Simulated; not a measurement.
# Al4O8H4, r2SCAN: a self-consistent calculation at fixed positions

Program: an electronic-structure code (development build), plane waves with its own PAW datasets. The cell matches entry 9010883 of the Crystallography Open Database, at 1.038 times its volume per atom.

## Input

Lengths are in Å, energies in eV and positions fractional. Keys for the starting density, mixing and convergence are left out.

```yaml
crystal:
  lattice:
    - [4.409073, 0.0, 0.0]
    - [0.0, 9.487506, 0.0]
    - [0.0, 0.0, 2.863872]
  atoms:
    - { symbol: Al, position: [0.0448, 0.8568, 0.25] }
    - { symbol: Al, position: [0.9552, 0.1432, 0.75] }
    - { symbol: Al, position: [0.5448, 0.6432, 0.75] }
    - { symbol: Al, position: [0.4552, 0.3568, 0.25] }
    - { symbol: O, position: [0.709, 0.2, 0.25] }
    - { symbol: O, position: [0.291, 0.8, 0.75] }
    - { symbol: O, position: [0.209, 0.3, 0.75] }
    - { symbol: O, position: [0.791, 0.7, 0.25] }
    - { symbol: O, position: [0.2, 0.055, 0.25] }
    - { symbol: O, position: [0.8, 0.945, 0.75] }
    - { symbol: O, position: [0.7, 0.445, 0.75] }
    - { symbol: O, position: [0.3, 0.555, 0.25] }
    - { symbol: H, position: [0.39, 0.1, 0.25] }
    - { symbol: H, position: [0.61, 0.9, 0.75] }
    - { symbol: H, position: [0.89, 0.4, 0.75] }
    - { symbol: H, position: [0.11, 0.6, 0.25] }
kpoints:
  mp_grid: { grid: [4, 2, 6], shift: [0.0, 0.0, 0.5] }
magnetization:
  spin_polarized: false
scf:
  occupations: { method: fermi_dirac }
  lower_state_search: "off"
hamiltonian:
  pseudopotentials: { kind: paw }
  xc: r2scan
basis:
  ecutwfc: 500
```

## Result

- Free energy: -6792.7556 eV per cell, -424.5472 eV per atom (its zero depends on the PAW datasets)
- Energy extrapolated to zero smearing: -6792.7556 eV per cell
- Valence electrons: 64
- k-points at the start of the run: 18
- Spin: not polarised

Electrons near each atom are the smooth valence density's integral over a sphere (radii in Å: Al 1.40, O 0.95, H 0.66). The spheres may overlap, only waves up to 11 Å⁻¹ are summed, and the values aren't ionic charges.

| Atom | Electrons |
|---|---|
| Al 1 | 3.66 |
| Al 2 | 3.66 |
| Al 3 | 3.66 |
| Al 4 | 3.66 |
| O 5 | 5.91 |
| O 6 | 5.91 |
| O 7 | 5.91 |
| O 8 | 5.91 |
| O 9 | 6.05 |
| O 10 | 6.05 |
| O 11 | 6.05 |
| O 12 | 6.05 |
| H 13 | 1.14 |
| H 14 | 1.14 |
| H 15 | 1.14 |
| H 16 | 1.14 |

Long-wave Fourier components of the smooth valence density, as its integral over the cell times exp(-iG·r), in electrons:

| h k l | d, Å | Re | Im |
|---|---|---|---|
| 0 2 0 | 4.744 | -1.48 | 0.00 |
| 1 1 0 | 3.998 | 5.18 | 0.00 |
| 1 -1 0 | 3.998 | 5.18 | 0.00 |
| 1 2 0 | 3.229 | -1.29 | 0.00 |
| 1 -2 0 | 3.229 | 1.29 | 0.00 |
| 1 3 0 | 2.570 | 5.63 | 0.00 |
| 1 -3 0 | 2.570 | 5.63 | 0.00 |
| 0 2 1 | 2.452 | -20.4 | 0.00 |
| 0 2 -1 | 2.452 | 20.4 | 0.00 |
| 1 0 1 | 2.402 | -0.77 | 0.00 |
| 1 0 -1 | 2.402 | 0.77 | 0.00 |
| 0 4 0 | 2.372 | 5.96 | 0.00 |
| 1 1 1 | 2.328 | 2.85 | 0.00 |
| 1 1 -1 | 2.328 | -2.85 | 0.00 |

This state isn't known to be the ground state.
